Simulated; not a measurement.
# Sb2Co2F4O4, PBE: a self-consistent calculation at fixed positions

Program: an electronic-structure code (development build), plane waves with its own PAW datasets. The cell is a known structure type with other elements put in, then strained and with its atoms displaced. It was generated, and needn't be a real material.

## Input

Lengths are in Å, energies in eV and positions fractional. Keys for the starting density, mixing and convergence are left out.

```yaml
crystal:
  lattice:
    - [-0.130101, 4.957266, -0.013102]
    - [5.886605, -2.634855, 0.074803]
    - [1.229877, -0.020544, -5.434938]
  atoms:
    - { symbol: Sb, position: [0.201469, 0.015071, 0.729345] }
    - { symbol: Sb, position: [0.824361, 0.988117, 0.256788] }
    - { symbol: Co, position: [0.454408, 0.47806, 0.95941] }
    - { symbol: Co, position: [0.00762, 0.509053, 0.479825] }
    - { symbol: F, position: [0.746479, 0.387176, 0.806008] }
    - { symbol: F, position: [0.371297, 0.549554, 0.718298] }
    - { symbol: F, position: [0.217123, 0.617148, 0.143944] }
    - { symbol: F, position: [0.681191, 0.377177, 0.298969] }
    - { symbol: O, position: [0.181892, 0.183574, 0.083625] }
    - { symbol: O, position: [0.998618, 0.791128, 0.442477] }
    - { symbol: O, position: [0.802613, 0.804037, 0.913263] }
    - { symbol: O, position: [0.938646, 0.150201, 0.498831] }
kpoints:
  mp_grid: { grid: [4, 3, 4], shift: [0.5, 0.0, 0.5] }
magnetization:
  spin_polarized: false
scf:
  occupations: { method: fermi_dirac }
  lower_state_search: "off"
hamiltonian:
  pseudopotentials: { kind: paw }
  xc: pbe
basis:
  ecutwfc: 420
```

## Result

- Free energy: -28715.0043 eV per cell, -2392.9170 eV per atom (its zero depends on the PAW datasets)
- Energy extrapolated to zero smearing: -28714.8764 eV per cell
- Valence electrons: 116
- k-points at the start of the run: 24
- Spin: not polarised

Electrons near each atom are the smooth valence density's integral over a sphere (radii in Å: Sb 1.40, Co 1.39, F 0.96, O 0.95). The spheres may overlap, only waves up to 11 Å⁻¹ are summed, and the values aren't ionic charges.

| Atom | Electrons |
|---|---|
| Sb 1 | 13.00 |
| Sb 2 | 14.03 |
| Co 3 | 18.97 |
| Co 4 | 17.02 |
| F 5 | 6.65 |
| F 6 | 7.09 |
| F 7 | 6.64 |
| F 8 | 6.66 |
| O 9 | 5.84 |
| O 10 | 5.74 |
| O 11 | 5.64 |
| O 12 | 5.81 |

Long-wave Fourier components of the smooth valence density, as its integral over the cell times exp(-iG·r), in electrons:

| h k l | d, Å | Re | Im |
|---|---|---|---|
| 0 1 0 | 5.687 | -17.6 | -2.84 |
| 0 0 1 | 5.449 | -0.57 | 0.95 |
| 1 -1 0 | 4.631 | 14.9 | -0.08 |
| 1 0 0 | 4.455 | 17.2 | -1.69 |
| 0 1 1 | 4.424 | -4.03 | -5.70 |
| 1 -1 -1 | 3.679 | 15.3 | -4.18 |
| 1 0 1 | 3.604 | -16.4 | -17.4 |
| 0 1 -1 | 3.578 | -4.37 | 3.81 |
| 1 -1 1 | 3.395 | 38.2 | 11.6 |
| 1 0 -1 | 3.312 | -41.8 | 4.60 |
| 1 -2 0 | 3.090 | 21.0 | -0.17 |
| 1 1 0 | 2.937 | 18.3 | 8.56 |
| 1 -2 -1 | 2.905 | -36.7 | 8.27 |
| 0 2 0 | 2.844 | 34.6 | 1.33 |

This state isn't known to be the ground state.
